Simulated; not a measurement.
# Hf2Sc3S8Na, r2SCAN: a self-consistent calculation at fixed positions

Program: an electronic-structure code (development build), plane waves with its own PAW datasets. The cell is a known structure type with other elements put in, at an estimated volume. It was generated, and needn't be a real material.

## Input

Lengths are in Å, energies in eV and positions fractional. Keys for the starting density, mixing and convergence are left out.

```yaml
crystal:
  lattice:
    - [3.85645, 6.679567, 0.0]
    - [-3.85645, 6.679567, 0.0]
    - [0.0, 0.0, 6.177638]
  atoms:
    - { symbol: Hf, position: [0.66667, 0.66666, 0.39747] }
    - { symbol: Hf, position: [0.33333, 0.33334, 0.60253] }
    - { symbol: Sc, position: [0.5, 0.5, 0.0] }
    - { symbol: Sc, position: [0.0, 0.5, 0.0] }
    - { symbol: Sc, position: [0.5, 0.0, 0.0] }
    - { symbol: S, position: [0.66667, 0.66666, 0.76784] }
    - { symbol: S, position: [0.33333, 0.33334, 0.23216] }
    - { symbol: S, position: [0.3558, 0.8221, 0.23651] }
    - { symbol: S, position: [0.8221, 0.3558, 0.23651] }
    - { symbol: S, position: [0.8221, 0.8221, 0.23651] }
    - { symbol: S, position: [0.1779, 0.1779, 0.76349] }
    - { symbol: S, position: [0.1779, 0.6442, 0.76349] }
    - { symbol: S, position: [0.6442, 0.1779, 0.76349] }
    - { symbol: Na, position: [0.0, 0.0, 0.5] }
kpoints:
  mp_grid: { grid: [3, 3, 3], shift: [0.0, 0.0, 0.5] }
magnetization:
  spin_polarized: false
scf:
  occupations: { method: fermi_dirac, width: 0.0106 }
  lower_state_search: "off"
hamiltonian:
  pseudopotentials: { kind: paw }
  xc: r2scan
total_charge: 1
basis:
  ecutwfc: 500
```

## Result

- Free energy: -46656.6624 eV per cell, -3332.6187 eV per atom (its zero depends on the PAW datasets)
- Energy extrapolated to zero smearing: -46656.6617 eV per cell
- Valence electrons: 141
- k-points at the start of the run: 7
- Spin: not polarised

Electrons near each atom are the smooth valence density's integral over a sphere (radii in Å: Hf 1.40, Sc 1.40, S 1.32, Na 1.40). The spheres may overlap, only waves up to 11 Å⁻¹ are summed, and the values aren't ionic charges.

| Atom | Electrons |
|---|---|
| Hf 1 | 24.45 |
| Hf 2 | 24.45 |
| Sc 3 | 9.47 |
| Sc 4 | 9.47 |
| Sc 5 | 9.47 |
| S 6 | 5.58 |
| S 7 | 5.58 |
| S 8 | 5.50 |
| S 9 | 5.50 |
| S 10 | 5.50 |
| S 11 | 5.50 |
| S 12 | 5.50 |
| S 13 | 5.50 |
| Na 14 | 8.22 |

Long-wave Fourier components of the smooth valence density, as its integral over the cell times exp(-iG·r), in electrons:

| h k l | d, Å | Re | Im |
|---|---|---|---|
| 0 1 0 | 6.680 | -27.2 | 0.00 |
| 1 0 0 | 6.680 | -27.2 | 0.00 |
| 1 1 0 | 6.680 | -27.2 | 0.00 |
| 0 0 1 | 6.178 | -13.7 | 0.00 |
| 0 1 1 | 4.535 | 24.4 | 0.00 |
| 0 1 -1 | 4.535 | -22.6 | 0.00 |
| 1 0 1 | 4.535 | 24.4 | 0.00 |
| 1 0 -1 | 4.535 | -22.6 | 0.00 |
| 1 1 1 | 4.535 | -22.6 | 0.00 |
| 1 1 -1 | 4.535 | 24.4 | 0.00 |
| 1 2 0 | 3.856 | 40.0 | 0.00 |
| 2 1 0 | 3.856 | 40.0 | 0.00 |
| 1 -1 0 | 3.856 | 40.0 | 0.00 |
| 0 2 0 | 3.340 | -3.77 | 0.00 |

This state isn't known to be the ground state.
